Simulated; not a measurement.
# GaHGeCa, PBE: a self-consistent calculation at fixed positions

Program: an electronic-structure code (development build), plane waves with its own PAW datasets. The cell is strained, with displaced atoms. It was generated, and needn't be a real material.

## Input

Lengths are in Å, energies in eV and positions fractional. Keys for the starting density, mixing and convergence are left out.

```yaml
crystal:
  lattice:
    - [2.133281, 3.699543, -0.001187]
    - [-2.131604, 3.698574, -0.000155]
    - [-0.001193, -0.000896, 4.932922]
  atoms:
    - { symbol: Ga, position: [0.694595, 0.634816, 0.548557] }
    - { symbol: H, position: [0.598994, 0.65969, 0.889425] }
    - { symbol: Ge, position: [0.329502, 0.345331, 0.423503] }
    - { symbol: Ca, position: [0.021203, 0.969583, 0.976245] }
kpoints:
  mp_grid: { grid: [5, 5, 4], shift: [0.5, 0.5, 0.0] }
magnetization:
  spin_polarized: false
scf:
  occupations: { method: fermi_dirac }
  lower_state_search: "off"
hamiltonian:
  pseudopotentials: { kind: paw }
  xc: pbe
basis:
  ecutwfc: 420
```

## Result

- Free energy: -9912.1899 eV per cell, -2478.0475 eV per atom (its zero depends on the PAW datasets)
- Energy extrapolated to zero smearing: -9912.1887 eV per cell
- Valence electrons: 38
- k-points at the start of the run: 51
- Spin: not polarised

Electrons near each atom are the smooth valence density's integral over a sphere (radii in Å: Ga 1.40, H 0.66, Ge 1.40, Ca 1.40). The spheres may overlap, only waves up to 11 Å⁻¹ are summed, and the values aren't ionic charges.

| Atom | Electrons |
|---|---|
| Ga 1 | 12.20 |
| H 2 | 0.67 |
| Ge 3 | 13.00 |
| Ca 4 | 8.37 |

Long-wave Fourier components of the smooth valence density, as its integral over the cell times exp(-iG·r), in electrons:

| h k l | d, Å | Re | Im |
|---|---|---|---|
| 0 0 1 | 4.933 | -13.0 | -0.52 |
| 1 1 0 | 3.699 | -3.34 | 0.40 |
| 1 0 0 | 3.696 | -2.90 | -0.51 |
| 0 1 0 | 3.694 | -6.85 | 0.50 |
| 1 1 -1 | 2.960 | 6.64 | -1.81 |
| 1 1 1 | 2.959 | 20.1 | 1.27 |
| 1 0 -1 | 2.958 | 18.6 | -2.69 |
| 0 1 1 | 2.957 | 9.27 | 3.38 |
| 1 0 1 | 2.957 | 5.32 | 0.62 |
| 0 1 -1 | 2.957 | 21.8 | 0.79 |
| 0 0 2 | 2.466 | 16.1 | 4.30 |
| 2 1 0 | 2.135 | 19.0 | -1.18 |
| 1 2 0 | 2.134 | 18.9 | 1.88 |
| 1 -1 0 | 2.132 | 18.5 | -2.96 |

This state isn't known to be the ground state.
